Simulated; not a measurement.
# O6Si2Cu2, r2SCAN: a self-consistent calculation at fixed positions

Program: an electronic-structure code (development build), plane waves with its own PAW datasets. The cell is a known structure type with other elements put in, at an estimated volume. It was generated, and needn't be a real material.

## Input

Lengths are in Å, energies in eV and positions fractional. Keys for the starting density, mixing and convergence are left out.

```yaml
crystal:
  lattice:
    - [4.749151, 0.0, 0.0]
    - [0.0, 8.409954, 0.0]
    - [0.0, 0.0, 2.898961]
  atoms:
    - { symbol: O, position: [0.807, 0.153, 0.5] }
    - { symbol: O, position: [0.193, 0.653, 0.5] }
    - { symbol: O, position: [0.302, 0.0, 0.0] }
    - { symbol: O, position: [0.698, 0.5, 0.0] }
    - { symbol: Si, position: [0.08, 0.0, 0.5] }
    - { symbol: Si, position: [0.92, 0.5, 0.5] }
    - { symbol: Cu, position: [0.5, 0.25, 0.0] }
    - { symbol: Cu, position: [0.5, 0.75, 0.0] }
    - { symbol: O, position: [0.807, 0.847, 0.5] }
    - { symbol: O, position: [0.193, 0.347, 0.5] }
kpoints:
  mp_grid: { grid: [4, 2, 6], shift: [0.5, 0.0, 0.5] }
magnetization:
  spin_polarized: false
scf:
  occupations: { method: fermi_dirac }
  lower_state_search: "off"
hamiltonian:
  pseudopotentials: { kind: paw }
  xc: r2scan
basis:
  ecutwfc: 500
```

## Result

- Free energy: -17948.7331 eV per cell, -1794.8733 eV per atom (its zero depends on the PAW datasets)
- Energy extrapolated to zero smearing: -17948.6024 eV per cell
- Valence electrons: 82
- k-points at the start of the run: 12
- Spin: not polarised

Electrons near each atom are the smooth valence density's integral over a sphere (radii in Å: O 0.95, Si 1.40, Cu 1.40). The spheres may overlap, only waves up to 11 Å⁻¹ are summed, and the values aren't ionic charges.

| Atom | Electrons |
|---|---|
| O 1 | 5.60 |
| O 2 | 5.60 |
| O 3 | 5.77 |
| O 4 | 5.77 |
| Si 5 | 4.68 |
| Si 6 | 4.68 |
| Cu 7 | 18.16 |
| Cu 8 | 18.16 |
| O 9 | 5.60 |
| O 10 | 5.60 |

Long-wave Fourier components of the smooth valence density, as its integral over the cell times exp(-iG·r), in electrons:

| h k l | d, Å | Re | Im |
|---|---|---|---|
| 1 0 0 | 4.749 | -25.6 | 0.00 |
| 0 2 0 | 4.205 | -25.9 | 0.00 |
| 1 2 0 | 3.148 | 26.0 | 0.00 |
| 1 -2 0 | 3.148 | 26.0 | 0.00 |
| 0 0 1 | 2.899 | 18.5 | 0.00 |
| 1 0 1 | 2.474 | -35.0 | 0.00 |
| 1 0 -1 | 2.474 | -35.0 | 0.00 |
| 1 3 0 | 2.414 | 0.00 | -21.0 |
| 1 -3 0 | 2.414 | 0.00 | -21.0 |
| 0 2 1 | 2.387 | -14.0 | 0.00 |
| 0 2 -1 | 2.387 | -14.0 | 0.00 |
| 2 0 0 | 2.375 | 9.24 | 0.00 |
| 1 1 1 | 2.374 | 0.00 | -14.8 |
| 1 1 -1 | 2.374 | 0.00 | -14.8 |

This state isn't known to be the ground state.
